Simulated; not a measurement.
# Fe2C2O6, RPBE: a self-consistent calculation at fixed positions

Program: an electronic-structure code (development build), plane waves with its own PAW datasets. The cell matches entry 9016154 of the Crystallography Open Database, at 1.009 times its volume per atom.

## Input

Lengths are in Å, energies in eV and positions fractional. Keys for the starting density, mixing and convergence are left out.

```yaml
crystal:
  lattice:
    - [2.18036848, 1.25884006, 4.19081728]
    - [-2.18036848, 1.25884006, 4.19081728]
    - [0.0, -2.51767009, 4.19081728]
  atoms:
    - { symbol: Fe, position: [0.0, 0.0, 0.0] }
    - { symbol: Fe, position: [0.5, 0.5, 0.5] }
    - { symbol: C, position: [0.25, 0.25, 0.25] }
    - { symbol: C, position: [0.75, 0.75, 0.75] }
    - { symbol: O, position: [0.5387, 0.9613, 0.25] }
    - { symbol: O, position: [0.25, 0.5387, 0.9613] }
    - { symbol: O, position: [0.9613, 0.25, 0.5387] }
    - { symbol: O, position: [0.4613, 0.0387, 0.75] }
    - { symbol: O, position: [0.75, 0.4613, 0.0387] }
    - { symbol: O, position: [0.0387, 0.75, 0.4613] }
kpoints:
  mp_grid: { grid: [5, 5, 5], shift: [0.0, 0.0, 0.0] }
magnetization:
  spin_polarized: false
scf:
  occupations: { method: fermi_dirac }
  lower_state_search: "off"
hamiltonian:
  pseudopotentials: { kind: paw }
  xc: rpbe
basis:
  ecutwfc: 420
```

## Result

- Free energy: -12882.6252 eV per cell, -1288.2625 eV per atom (its zero depends on the PAW datasets)
- Energy extrapolated to zero smearing: -12882.6223 eV per cell
- Valence electrons: 76
- k-points at the start of the run: 19
- Spin: not polarised

Electrons near each atom are the smooth valence density's integral over a sphere (radii in Å: Fe 1.40, C 1.06, O 0.95). The spheres may overlap, only waves up to 11 Å⁻¹ are summed, and the values aren't ionic charges.

| Atom | Electrons |
|---|---|
| Fe 1 | 17.48 |
| Fe 2 | 17.48 |
| C 3 | 6.37 |
| C 4 | 6.37 |
| O 5 | 6.15 |
| O 6 | 6.15 |
| O 7 | 6.15 |
| O 8 | 6.15 |
| O 9 | 6.15 |
| O 10 | 6.15 |

Long-wave Fourier components of the smooth valence density, as its integral over the cell times exp(-iG·r), in electrons:

| h k l | d, Å | Re | Im |
|---|---|---|---|
| 1 1 0 | 3.237 | 14.6 | 0.00 |
| 0 1 1 | 3.237 | 14.6 | 0.00 |
| 1 0 1 | 3.237 | 14.6 | 0.00 |
| 1 2 1 | 2.416 | 26.9 | 0.00 |
| 2 1 1 | 2.416 | 26.9 | 0.00 |
| 1 1 2 | 2.416 | 26.9 | 0.00 |
| 0 1 -1 | 2.180 | 11.7 | 0.00 |
| 1 0 -1 | 2.180 | 11.7 | 0.00 |
| 1 -1 0 | 2.180 | 11.7 | 0.00 |
| 2 2 2 | 2.095 | -4.15 | 0.00 |
| 1 2 0 | 1.934 | -14.0 | 0.00 |
| 2 1 0 | 1.934 | 14.0 | 0.00 |
| 0 2 1 | 1.934 | 14.0 | 0.00 |
| 2 0 1 | 1.934 | -14.0 | 0.00 |

This state isn't known to be the ground state.
